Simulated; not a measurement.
# TlBiS2Na2Sc2Se4, a composed functional: a self-consistent calculation at fixed positions

Program: an electronic-structure code (development build), plane waves with its own PAW datasets. The cell is a stack of two films. It was generated, and needn't be a real material.

## Input

Lengths are in Å, energies in eV and positions fractional. Keys for the starting density, mixing and convergence are left out.

```yaml
crystal:
  lattice:
    - [4.019767, 0.007996, 0.010418]
    - [2.016806, 3.49838, 0.019706]
    - [0.054941, 0.088283, 21.001331]
  atoms:
    - { symbol: Tl, position: [0.032416, 0.47214, 0.052754] }
    - { symbol: Bi, position: [0.422334, 0.743673, 0.231935] }
    - { symbol: S, position: [0.732004, 0.127346, 0.162981] }
    - { symbol: S, position: [0.049336, 0.462318, 0.31017] }
    - { symbol: Na, position: [0.974857, 0.249425, 0.413332] }
    - { symbol: Na, position: [0.600808, 0.929677, 0.72521] }
    - { symbol: Sc, position: [0.294414, 0.606344, 0.566244] }
    - { symbol: Sc, position: [0.94838, 0.272168, 0.872499] }
    - { symbol: Se, position: [0.887418, 0.269613, 0.639662] }
    - { symbol: Se, position: [0.619468, 0.898706, 0.937145] }
    - { symbol: Se, position: [0.622146, 0.934648, 0.502014] }
    - { symbol: Se, position: [0.226298, 0.624432, 0.811309] }
kpoints:
  mp_grid: { grid: [5, 5, 1], shift: [0.5, 0.5, 0.0] }
magnetization:
  spin_polarized: false
scf:
  occupations: { method: fermi_dirac }
  lower_state_search: "off"
hamiltonian:
  pseudopotentials: { kind: paw }
  xc: { exchange: pbe, correlation: pbe }
basis:
  ecutwfc: 420
```

## Result

- Free energy: -54778.7120 eV per cell, -4564.8927 eV per atom (its zero depends on the PAW datasets)
- Energy extrapolated to zero smearing: -54778.7103 eV per cell
- Valence electrons: 144
- k-points at the start of the run: 13
- Spin: not polarised

Electrons near each atom are the smooth valence density's integral over a sphere (radii in Å: Tl 1.40, Bi 1.40, S 1.32, Na 1.40, Sc 1.40, Se 1.40). The spheres may overlap, only waves up to 11 Å⁻¹ are summed, and the values aren't ionic charges.

| Atom | Electrons |
|---|---|
| Tl 1 | 11.16 |
| Bi 2 | 12.68 |
| S 3 | 5.31 |
| S 4 | 5.29 |
| Na 5 | 8.35 |
| Na 6 | 8.31 |
| Sc 7 | 9.51 |
| Sc 8 | 9.62 |
| Se 9 | 15.12 |
| Se 10 | 15.12 |
| Se 11 | 15.16 |
| Se 12 | 15.20 |

Long-wave Fourier components of the smooth valence density, as its integral over the cell times exp(-iG·r), in electrons:

| h k l | d, Å | Re | Im |
|---|---|---|---|
| 0 0 1 | 21.001 | -2.10 | 20.2 |
| 0 0 2 | 10.500 | 3.98 | 2.08 |
| 0 0 3 | 7.000 | -14.3 | 20.1 |
| 0 0 4 | 5.250 | 4.05 | 0.39 |
| 0 0 5 | 4.200 | 0.99 | -13.7 |
| 0 0 6 | 3.500 | -3.14 | -1.23 |
| 0 1 0 | 3.494 | 1.42 | 6.24 |
| 1 1 0 | 3.490 | -12.9 | -7.95 |
| 1 0 0 | 3.478 | 2.17 | 9.61 |
| 0 1 1 | 3.451 | -5.23 | 10.1 |
| 1 1 1 | 3.448 | -18.8 | 6.99 |
| 0 1 -1 | 3.442 | -6.84 | 5.96 |
| 1 1 -1 | 3.438 | -1.44 | 2.73 |
| 1 0 1 | 3.432 | -1.75 | -1.40 |

This state isn't known to be the ground state.
